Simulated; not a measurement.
# RhTm, r2SCAN +U: a self-consistent calculation at fixed positions

Program: an electronic-structure code (development build), plane waves with its own PAW datasets. The cell matches entry 2310185 of the Crystallography Open Database, at 0.982 times its volume per atom.

## Input

Lengths are in Å, energies in eV and positions fractional. Keys for the starting density, mixing and convergence are left out.

```yaml
crystal:
  lattice:
    - [3.33790008, 0.0, 0.0]
    - [0.0, 3.33790008, 0.0]
    - [0.0, 0.0, 3.33790008]
  atoms:
    - { symbol: Rh, position: [0.0, 0.0, 0.0], spin: 1.0 }
    - { symbol: Tm, position: [0.5, 0.5, 0.5], spin: -2.0 }
kpoints:
  mp_grid: { grid: [5, 5, 5], shift: [0.5, 0.5, 0.5] }
magnetization:
  spin_polarized: true
scf:
  occupations: { method: fermi_dirac }
hamiltonian:
  pseudopotentials: { kind: paw }
  xc: r2scan
  hubbard:
    projectors: all-electron-ortho-atomic
    sites: [{ species: Tm, l: f, u_eff: 6.18 }]
basis:
  ecutwfc: 500
```

## Result

- Free energy: -19339.3607 eV per cell, -9669.6803 eV per atom (its zero depends on the PAW datasets)
- Energy extrapolated to zero smearing: -19339.3255 eV per cell
- Valence electrons: 40
- k-points at the start of the run: 63 (the crystal's symmetry wasn't imposed)
- Spin: collinear
- Total spin moment of the cell: about -2.2 μB

Electrons near each atom are the smooth valence density's integral over a sphere (radii in Å: Rh 1.40, Tm 1.40). The spheres may overlap, only waves up to 11 Å⁻¹ are summed, and the values aren't ionic charges. The spin moments are the program's own, from other spheres that don't overlap.

| Atom | Electrons | Spin moment, μB |
|---|---|---|
| Rh 1 | 16.35 | 0.03 |
| Tm 2 | 20.91 | -2.06 |

Eigenvalues of the Hubbard occupation matrices (spin up; spin down):

- Tm 2 4f: 0.01 0.01 1.00 1.00 1.00 1.00 1.00; 1.00 1.00 1.00 1.00 1.00 1.00 1.00

Long-wave Fourier components of the smooth valence density, as its integral over the cell times exp(-iG·r), in electrons:

| h k l | d, Å | Re | Im |
|---|---|---|---|
| 0 0 1 | 3.338 | -4.83 | 0.00 |
| 0 1 0 | 3.338 | -4.83 | 0.00 |
| 1 0 0 | 3.338 | -4.84 | 0.00 |
| 0 1 1 | 2.360 | 21.6 | 0.00 |
| 0 1 -1 | 2.360 | 21.5 | 0.00 |
| 1 0 1 | 2.360 | 21.6 | 0.00 |
| 1 0 -1 | 2.360 | 21.6 | 0.00 |
| 1 1 0 | 2.360 | 21.6 | 0.00 |
| 1 -1 0 | 2.360 | 21.6 | 0.00 |
| 1 1 1 | 1.927 | -4.82 | 0.00 |
| 1 1 -1 | 1.927 | -4.82 | 0.00 |
| 1 -1 1 | 1.927 | -4.81 | 0.00 |
| 1 -1 -1 | 1.927 | -4.82 | 0.00 |
| 0 0 2 | 1.669 | 14.1 | 0.00 |

This state isn't known to be the ground state. An open f shell has many self-consistent states, and a run often ends in a higher one.
